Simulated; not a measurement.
# Nb4Ni4Ge4, r2SCAN with spin-orbit coupling: a self-consistent calculation at fixed positions

Program: an electronic-structure code (development build), plane waves with its own PAW datasets. The cell matches entry 2021102 of the Crystallography Open Database, at 1.048 times its volume per atom.

## Input

Lengths are in Å, energies in eV and positions fractional. Keys for the starting density, mixing and convergence are left out.

```yaml
crystal:
  lattice:
    - [6.398928, 0.0, 0.0]
    - [0.0, 3.82103, 0.0]
    - [0.0, 0.0, 7.31769]
  atoms:
    - { symbol: Nb, position: [0.01789, 0.25, 0.67656] }
    - { symbol: Nb, position: [0.48211, 0.75, 0.17656] }
    - { symbol: Nb, position: [0.51789, 0.25, 0.82344] }
    - { symbol: Nb, position: [0.98211, 0.75, 0.32344] }
    - { symbol: Ni, position: [0.15738, 0.25, 0.06922] }
    - { symbol: Ni, position: [0.34262, 0.75, 0.56922] }
    - { symbol: Ni, position: [0.65738, 0.25, 0.43078] }
    - { symbol: Ni, position: [0.84262, 0.75, 0.93078] }
    - { symbol: Ge, position: [0.27997, 0.25, 0.38311] }
    - { symbol: Ge, position: [0.22003, 0.75, 0.88311] }
    - { symbol: Ge, position: [0.77997, 0.25, 0.11689] }
    - { symbol: Ge, position: [0.72003, 0.75, 0.61689] }
kpoints:
  mp_grid: { grid: [3, 5, 3], shift: [0.5, 0.5, 0.5] }
magnetization:
  noncollinear: true
  spin_orbit: true
scf:
  occupations: { method: fermi_dirac }
hamiltonian:
  pseudopotentials: { kind: paw_fr }
  xc: r2scan
basis:
  ecutwfc: 500
```

## Result

- Free energy: -58814.9282 eV per cell, -4901.2440 eV per atom (its zero depends on the PAW datasets)
- Energy extrapolated to zero smearing: -58814.8005 eV per cell
- Valence electrons: 180
- k-points at the start of the run: 12
- Spin: spinor wavefunctions, with every site's spin moment under 0.01 μB

Electrons near each atom are the smooth valence density's integral over a sphere (radii in Å: Nb 1.40, Ni 1.38, Ge 1.40). The spheres may overlap, only waves up to 11 Å⁻¹ are summed, and the values aren't ionic charges.

| Atom | Electrons |
|---|---|
| Nb 1 | 11.19 |
| Nb 2 | 11.19 |
| Nb 3 | 11.19 |
| Nb 4 | 11.19 |
| Ni 5 | 17.93 |
| Ni 6 | 17.93 |
| Ni 7 | 17.93 |
| Ni 8 | 17.93 |
| Ge 9 | 13.47 |
| Ge 10 | 13.47 |
| Ge 11 | 13.47 |
| Ge 12 | 13.47 |

Long-wave Fourier components of the smooth valence density, as the integral over the cell of the density times exp(-iG·r), in electrons:

| h k l | d, Å | Re | Im |
|---|---|---|---|
| 1 0 1 | 4.817 | 21.1 | 0.00 |
| 1 0 -1 | 4.817 | 21.1 | 0.00 |
| 0 0 2 | 3.659 | 23.0 | 0.00 |
| 0 1 1 | 3.387 | -24.7 | 0.00 |
| 0 1 -1 | 3.387 | 24.7 | 0.00 |
| 2 0 0 | 3.200 | -31.6 | 0.00 |
| 1 0 2 | 3.176 | 0.71 | 0.00 |
| 1 0 -2 | 3.176 | -0.71 | 0.00 |
| 1 1 1 | 2.994 | -11.8 | 0.00 |
| 1 1 -1 | 2.994 | -11.8 | 0.00 |
| 1 -1 1 | 2.994 | 11.8 | 0.00 |
| 1 -1 -1 | 2.994 | 11.8 | 0.00 |
| 2 0 1 | 2.932 | -6.25 | 0.00 |
| 2 0 -1 | 2.932 | 6.25 | 0.00 |

This state isn't known to be the ground state.
